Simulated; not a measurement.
# Be2Br2O4H4, a composed functional: a self-consistent calculation at fixed positions

Program: an electronic-structure code (development build), plane waves with its own PAW datasets. The cell is a known structure type with other elements put in, at an estimated volume. It was generated, and needn't be a real material.

## Input

Lengths are in Å, energies in eV and positions fractional. Keys for the starting density, mixing and convergence are left out.

```yaml
crystal:
  lattice:
    - [5.748381, 0.0, 0.0]
    - [0.0, 3.507176, 0.0]
    - [-2.309355, 0.0, 5.833667]
  atoms:
    - { symbol: Be, position: [0.30409, 0.25, 0.12763] }
    - { symbol: Be, position: [0.69591, 0.75, 0.87237] }
    - { symbol: Br, position: [0.2457, 0.75, 0.4375] }
    - { symbol: Br, position: [0.7543, 0.25, 0.5625] }
    - { symbol: O, position: [0.0993, 0.75, 0.9175] }
    - { symbol: O, position: [0.9007, 0.25, 0.0825] }
    - { symbol: H, position: [0.1155, 0.75, 0.7776] }
    - { symbol: H, position: [0.8845, 0.25, 0.2224] }
    - { symbol: O, position: [0.5663, 0.75, 0.1619] }
    - { symbol: O, position: [0.4337, 0.25, 0.8381] }
    - { symbol: H, position: [0.6971, 0.75, 0.3004] }
    - { symbol: H, position: [0.3029, 0.25, 0.6996] }
kpoints:
  mp_grid: { grid: [4, 5, 3], shift: [0.5, 0.5, 0.0] }
magnetization:
  spin_polarized: false
scf:
  occupations: { method: fermi_dirac }
  lower_state_search: "off"
hamiltonian:
  pseudopotentials: { kind: paw }
  xc:
    exchange: { pbe: { weight: 1.0, kappa: 1.221, mu: 0.2443 } }
    correlation: pbesol
basis:
  ecutwfc: 420
```

## Result

- Free energy: -8153.1471 eV per cell, -679.4289 eV per atom (its zero depends on the PAW datasets)
- Energy extrapolated to zero smearing: -8153.0136 eV per cell
- Valence electrons: 46
- k-points at the start of the run: 18
- Spin: not polarised

Electrons near each atom are the smooth valence density's integral over a sphere (radii in Å: Be 1.31, Br 1.40, O 0.95, H 0.66). The spheres may overlap, only waves up to 11 Å⁻¹ are summed, and the values aren't ionic charges.

| Atom | Electrons |
|---|---|
| Be 1 | 1.16 |
| Be 2 | 1.16 |
| Br 3 | 6.04 |
| Br 4 | 6.04 |
| O 5 | 5.78 |
| O 6 | 5.78 |
| H 7 | 1.22 |
| H 8 | 1.22 |
| O 9 | 5.80 |
| O 10 | 5.80 |
| H 11 | 1.23 |
| H 12 | 1.23 |

Long-wave Fourier components of the smooth valence density, as its integral over the cell times exp(-iG·r), in electrons:

| h k l | d, Å | Re | Im |
|---|---|---|---|
| 0 0 1 | 5.834 | 7.03 | 0.00 |
| 1 0 0 | 5.345 | -0.97 | 0.00 |
| 1 0 -1 | 4.952 | -1.92 | 0.00 |
| 1 0 1 | 3.371 | 6.62 | 0.00 |
| 1 0 -2 | 3.081 | -3.98 | 0.00 |
| 0 1 1 | 3.006 | 4.92 | 0.00 |
| 0 1 -1 | 3.006 | -4.92 | 0.00 |
| 1 1 0 | 2.932 | 6.17 | 0.00 |
| 1 -1 0 | 2.932 | -6.17 | 0.00 |
| 0 0 2 | 2.917 | 2.62 | 0.00 |
| 1 1 -1 | 2.862 | 9.03 | 0.00 |
| 1 -1 -1 | 2.862 | -9.03 | 0.00 |
| 2 0 -1 | 2.861 | 11.2 | 0.00 |
| 2 0 0 | 2.672 | 2.78 | 0.00 |

This state isn't known to be the ground state.
